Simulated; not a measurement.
# S8In2Cr2, r2SCAN: a self-consistent calculation at fixed positions

Program: an electronic-structure code (development build), plane waves with its own PAW datasets. The cell is a known structure type with other elements put in, at an estimated volume. It was generated, and needn't be a real material.

## Input

Lengths are in Å, energies in eV and positions fractional. Keys for the starting density, mixing and convergence are left out.

```yaml
crystal:
  lattice:
    - [5.60891754, 5.60891754, 0.0]
    - [8.41337631, 2.80445877, -4.51765677]
    - [2.80445877, 8.41337631, -4.51765677]
  atoms:
    - { symbol: S, position: [0.0327, 0.4032, 0.3364] }
    - { symbol: S, position: [0.5327, 0.9032, 0.8364] }
    - { symbol: S, position: [0.2062, 0.9025, 0.3579] }
    - { symbol: S, position: [0.7062, 0.4025, 0.8579] }
    - { symbol: S, position: [0.4881, 0.3364, 0.4032] }
    - { symbol: S, position: [0.9881, 0.8364, 0.9032] }
    - { symbol: S, position: [0.273, 0.3579, 0.9025] }
    - { symbol: S, position: [0.773, 0.8579, 0.4025] }
    - { symbol: In, position: [0.0, 0.0, 0.0] }
    - { symbol: In, position: [0.5, 0.5, 0.5] }
    - { symbol: Cr, position: [0.25, 0.5, 0.0], spin: 3.0 }
    - { symbol: Cr, position: [0.75, 0.0, 0.5], spin: -3.0 }
kpoints:
  mp_grid: { grid: [5, 3, 3], shift: [0.0, 0.5, 0.5] }
magnetization:
  spin_polarized: true
scf:
  occupations: { method: gaussian, width: 0.2085 }
hamiltonian:
  pseudopotentials: { kind: paw }
  xc: r2scan
basis:
  ecutwfc: 500
```

## Result

- Free energy: -25240.4413 eV per cell, -2103.3701 eV per atom (its zero depends on the PAW datasets)
- Energy extrapolated to zero smearing: -25240.4327 eV per cell
- Valence electrons: 102
- k-points at the start of the run: 23
- Spin: collinear
- Total spin moment of the cell: about 0.0 μB

Electrons near each atom are the smooth valence density's integral over a sphere (radii in Å: S 1.32, In 1.40, Cr 1.40). The spheres may overlap, only waves up to 11 Å⁻¹ are summed, and the values aren't ionic charges. The spin moments are the program's own, from other spheres that don't overlap.

| Atom | Electrons | Spin moment, μB |
|---|---|---|
| S 1 | 5.45 | -0.03 |
| S 2 | 5.45 | 0.03 |
| S 3 | 5.45 | 0.02 |
| S 4 | 5.45 | -0.02 |
| S 5 | 5.45 | 0.03 |
| S 6 | 5.45 | -0.03 |
| S 7 | 5.45 | -0.02 |
| S 8 | 5.45 | 0.02 |
| In 9 | 11.50 | 0.00 |
| In 10 | 11.50 | 0.00 |
| Cr 11 | 14.65 | 0.85 |
| Cr 12 | 14.65 | -0.85 |

Long-wave Fourier components of the smooth valence density, as its integral over the cell times exp(-iG·r), in electrons:

| h k l | d, Å | Re | Im |
|---|---|---|---|
| 1 0 1 | 4.765 | 16.7 | -28.5 |
| 1 1 0 | 4.765 | 16.7 | 28.5 |
| 1 1 2 | 4.765 | 16.7 | 28.5 |
| 1 2 1 | 4.765 | 16.7 | -28.5 |
| 0 1 1 | 4.518 | -5.52 | 0.00 |
| 0 1 -1 | 3.966 | -4.20 | 0.00 |
| 2 2 2 | 3.966 | -4.20 | 0.00 |
| 2 1 1 | 2.981 | 33.6 | 19.4 |
| 0 0 2 | 2.981 | 33.6 | 19.4 |
| 0 2 0 | 2.981 | 33.6 | 19.4 |
| 2 3 3 | 2.981 | 33.6 | -19.4 |
| 2 1 3 | 2.804 | 15.9 | 0.00 |
| 2 3 1 | 2.804 | 15.9 | 0.00 |
| 1 0 -1 | 2.653 | 15.1 | -14.8 |

This state isn't known to be the ground state.
